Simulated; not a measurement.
# Pb2TiO6, PBE: a self-consistent calculation at fixed positions

Program: an electronic-structure code (development build), plane waves with its own PAW datasets. The cell is a crystal's, with a point defect. It was generated, and needn't be a real material.

## Input

Lengths are in Å, energies in eV and positions fractional. Keys for the starting density, mixing and convergence are left out.

```yaml
crystal:
  lattice:
    - [7.670989, -0.016799, -0.03292]
    - [-0.008399, 3.87259, 0.006331]
    - [-0.016734, 0.006437, 3.891985]
  atoms:
    - { symbol: Pb, position: [0.01437, 0.976745, 0.015668] }
    - { symbol: Pb, position: [0.490051, 0.036932, 0.987222] }
    - { symbol: Ti, position: [0.744354, 0.514385, 0.514509] }
    - { symbol: O, position: [0.22583, 0.520417, 0.018701] }
    - { symbol: O, position: [0.738129, 0.52165, 0.063564] }
    - { symbol: O, position: [0.250914, 0.012309, 0.54948] }
    - { symbol: O, position: [0.74781, 0.017468, 0.637819] }
    - { symbol: O, position: [0.023102, 0.472978, 0.547848] }
    - { symbol: O, position: [0.509547, 0.52123, 0.591496] }
kpoints:
  mp_grid: { grid: [3, 5, 5], shift: [0.0, 0.5, 0.5] }
magnetization:
  spin_polarized: false
scf:
  occupations: { method: fermi_dirac }
  lower_state_search: "off"
hamiltonian:
  pseudopotentials: { kind: paw }
  xc: pbe
basis:
  ecutwfc: 420
```

## Result

- Free energy: -29710.2197 eV per cell, -3301.1355 eV per atom (its zero depends on the PAW datasets)
- Energy extrapolated to zero smearing: -29710.0625 eV per cell
- Valence electrons: 76
- k-points at the start of the run: 38
- Spin: not polarised

Electrons near each atom are the smooth valence density's integral over a sphere (radii in Å: Pb 1.40, Ti 1.40, O 0.95). The spheres may overlap, only waves up to 11 Å⁻¹ are summed, and the values aren't ionic charges.

| Atom | Electrons |
|---|---|
| Pb 1 | 11.75 |
| Pb 2 | 11.79 |
| Ti 3 | 12.31 |
| O 4 | 5.29 |
| O 5 | 5.74 |
| O 6 | 5.29 |
| O 7 | 5.69 |
| O 8 | 5.41 |
| O 9 | 5.60 |

Long-wave Fourier components of the smooth valence density, as its integral over the cell times exp(-iG·r), in electrons:

| h k l | d, Å | Re | Im |
|---|---|---|---|
| 1 0 0 | 7.671 | -0.17 | 8.49 |
| 0 0 1 | 3.892 | 2.36 | 7.65 |
| 0 1 0 | 3.873 | -0.40 | 0.20 |
| 2 0 0 | 3.835 | -0.38 | -5.45 |
| 1 0 -1 | 3.483 | 1.87 | -4.84 |
| 1 -1 0 | 3.463 | 0.84 | -10.6 |
| 1 0 1 | 3.459 | -1.40 | -10.3 |
| 1 1 0 | 3.451 | -0.68 | -7.09 |
| 0 1 1 | 2.750 | 13.7 | 3.01 |
| 2 0 -1 | 2.744 | 11.4 | -0.40 |
| 0 1 -1 | 2.741 | 12.0 | -1.66 |
| 2 -1 0 | 2.731 | 10.9 | 5.12 |
| 2 0 1 | 2.720 | 11.6 | 0.23 |
| 2 1 0 | 2.719 | 11.9 | 1.95 |

This state isn't known to be the ground state.
